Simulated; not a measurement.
# F6SiCs, r2SCAN: a self-consistent calculation at fixed positions

Program: an electronic-structure code (development build), plane waves with its own PAW datasets. The cell is a known structure type with other elements put in, then strained and with its atoms displaced. It was generated, and needn't be a real material.

## Input

Lengths are in Å, energies in eV and positions fractional. Keys for the starting density, mixing and convergence are left out.

```yaml
crystal:
  lattice:
    - [3.555443, 2.085072, 2.323402]
    - [-3.679466, 2.206639, 2.40616]
    - [0.043269, -4.207319, 2.289891]
  atoms:
    - { symbol: F, position: [0.245238, 0.917387, 0.228514] }
    - { symbol: F, position: [0.264403, 0.262539, 0.916248] }
    - { symbol: F, position: [0.899826, 0.231211, 0.248916] }
    - { symbol: F, position: [0.73316, 0.056162, 0.757869] }
    - { symbol: F, position: [0.083635, 0.770521, 0.737006] }
    - { symbol: F, position: [0.744851, 0.740071, 0.072934] }
    - { symbol: Si, position: [0.006948, 0.994796, 0.99189] }
    - { symbol: Cs, position: [0.514695, 0.508214, 0.491308] }
kpoints:
  mp_grid: { grid: [4, 4, 4], shift: [0.0, 0.5, 0.5] }
magnetization:
  spin_polarized: false
scf:
  occupations: { method: fermi_dirac }
  lower_state_search: "off"
hamiltonian:
  pseudopotentials: { kind: paw }
  xc: r2scan
basis:
  ecutwfc: 500
```

## Result

- Free energy: -11188.6599 eV per cell, -1398.5825 eV per atom (its zero depends on the PAW datasets)
- Energy extrapolated to zero smearing: -11188.5469 eV per cell
- Valence electrons: 55
- k-points at the start of the run: 32
- Spin: not polarised

Electrons near each atom are the smooth valence density's integral over a sphere (radii in Å: F 0.96, Si 1.40, Cs 1.40). The spheres may overlap, only waves up to 11 Å⁻¹ are summed, and the values aren't ionic charges.

| Atom | Electrons |
|---|---|
| F 1 | 6.83 |
| F 2 | 6.71 |
| F 3 | 6.75 |
| F 4 | 6.77 |
| F 5 | 6.83 |
| F 6 | 6.71 |
| Si 7 | 7.97 |
| Cs 8 | 6.71 |

Long-wave Fourier components of the smooth valence density, as its integral over the cell times exp(-iG·r), in electrons:

| h k l | d, Å | Re | Im |
|---|---|---|---|
| 0 1 0 | 4.793 | 8.66 | 1.32 |
| 0 0 1 | 4.654 | 8.39 | 0.21 |
| 1 0 0 | 4.627 | 5.89 | 0.94 |
| 0 1 -1 | 3.707 | 7.00 | -0.94 |
| 1 -1 0 | 3.615 | 6.64 | -0.76 |
| 1 0 -1 | 3.602 | 4.03 | -0.10 |
| 1 1 0 | 3.101 | 4.50 | 0.94 |
| 0 1 1 | 3.063 | 3.01 | 0.48 |
| 1 0 1 | 3.034 | 3.18 | -0.75 |
| 1 1 -1 | 2.918 | 7.48 | 2.25 |
| 1 -1 1 | 2.868 | 7.13 | 0.77 |
| 1 -1 -1 | 2.842 | 6.96 | -1.02 |
| 0 2 0 | 2.397 | -10.5 | 1.16 |
| 1 1 1 | 2.339 | -25.1 | -2.05 |

This state isn't known to be the ground state.
